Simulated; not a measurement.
# Gd2Au4, HSE06: a self-consistent calculation at fixed positions

Program: an electronic-structure code (development build), plane waves with its own PAW datasets. The cell is a known structure type with other elements put in, then strained and with its atoms displaced. It was generated, and needn't be a real material.

## Input

Lengths are in Å, energies in eV and positions fractional. Keys for the starting density, mixing and convergence are left out.

```yaml
crystal:
  lattice:
    - [-0.017876, 4.173514, 4.145186]
    - [4.026918, -0.031311, 4.158621]
    - [4.039427, 4.199458, -0.04382]
  atoms:
    - { symbol: Gd, position: [0.989586, 0.012534, 0.954242], spin: 7.0 }
    - { symbol: Gd, position: [0.251674, 0.258823, 0.245145], spin: 7.0 }
    - { symbol: Au, position: [0.631839, 0.588585, 0.656488], spin: 0.0 }
    - { symbol: Au, position: [0.151325, 0.617139, 0.617844], spin: 0.0 }
    - { symbol: Au, position: [0.595166, 0.620531, 0.125328], spin: 0.0 }
    - { symbol: Au, position: [0.62563, 0.134905, 0.620908], spin: 0.0 }
kpoints:
  mp_grid: { grid: [2, 2, 2], shift: [0, 0, 0] }
magnetization:
  spin_polarized: true
scf:
  occupations: { method: fermi_dirac }
hamiltonian:
  pseudopotentials: { kind: paw }
  xc: hse06
basis:
  ecutwfc: 420
```

## Result

The hybrid ran on the mesh above. Its free energy and density were then corrected to a 4×4×4 mesh, by adding the change that a PBE run showed between the two meshes.

- Free energy: -71281.3585 eV per cell, -11880.2264 eV per atom (its zero depends on the PAW datasets)
- Valence electrons: 112
- k-points at the start of the run: 8
- Spin: collinear
- Total spin moment of the cell: about 16.1 μB

Electrons near each atom are the smooth valence density's integral over a sphere (radii in Å: Gd 1.40, Au 1.40). The spheres may overlap, only waves up to 11 Å⁻¹ are summed, and the values aren't ionic charges. The spin moments are the program's own, from other spheres that don't overlap.

| Atom | Electrons | Spin moment, μB |
|---|---|---|
| Gd 1 | 15.54 | 7.25 |
| Gd 2 | 15.52 | 7.28 |
| Au 3 | 17.86 | 0.16 |
| Au 4 | 17.84 | 0.17 |
| Au 5 | 17.84 | 0.15 |
| Au 6 | 17.83 | 0.15 |

Long-wave Fourier components of the smooth valence density, as the integral over the cell of the density times exp(-iG·r), in electrons:

| h k l | d, Å | Re | Im |
|---|---|---|---|
| 0 0 1 | 4.809 | -6.76 | 13.3 |
| 0 1 0 | 4.789 | -12.8 | 2.79 |
| 1 0 0 | 4.770 | -11.7 | 5.72 |
| 1 1 1 | 4.742 | -6.65 | -5.37 |
| 1 0 1 | 4.202 | -5.02 | 4.35 |
| 1 1 0 | 4.173 | 8.58 | 1.15 |
| 0 1 1 | 4.042 | 1.68 | 3.03 |
| 0 1 -1 | 2.982 | 18.7 | 0.99 |
| 2 1 1 | 2.941 | 19.0 | 10.2 |
| 1 -1 0 | 2.915 | 19.6 | 2.41 |
| 1 0 -1 | 2.914 | 20.1 | -1.02 |
| 1 1 2 | 2.911 | 19.0 | 4.81 |
| 1 2 1 | 2.893 | 19.7 | 2.19 |
| 1 0 2 | 2.533 | 20.6 | 26.4 |

This state isn't known to be the ground state. The atoms' spin moments are those before the correction to the finer mesh.
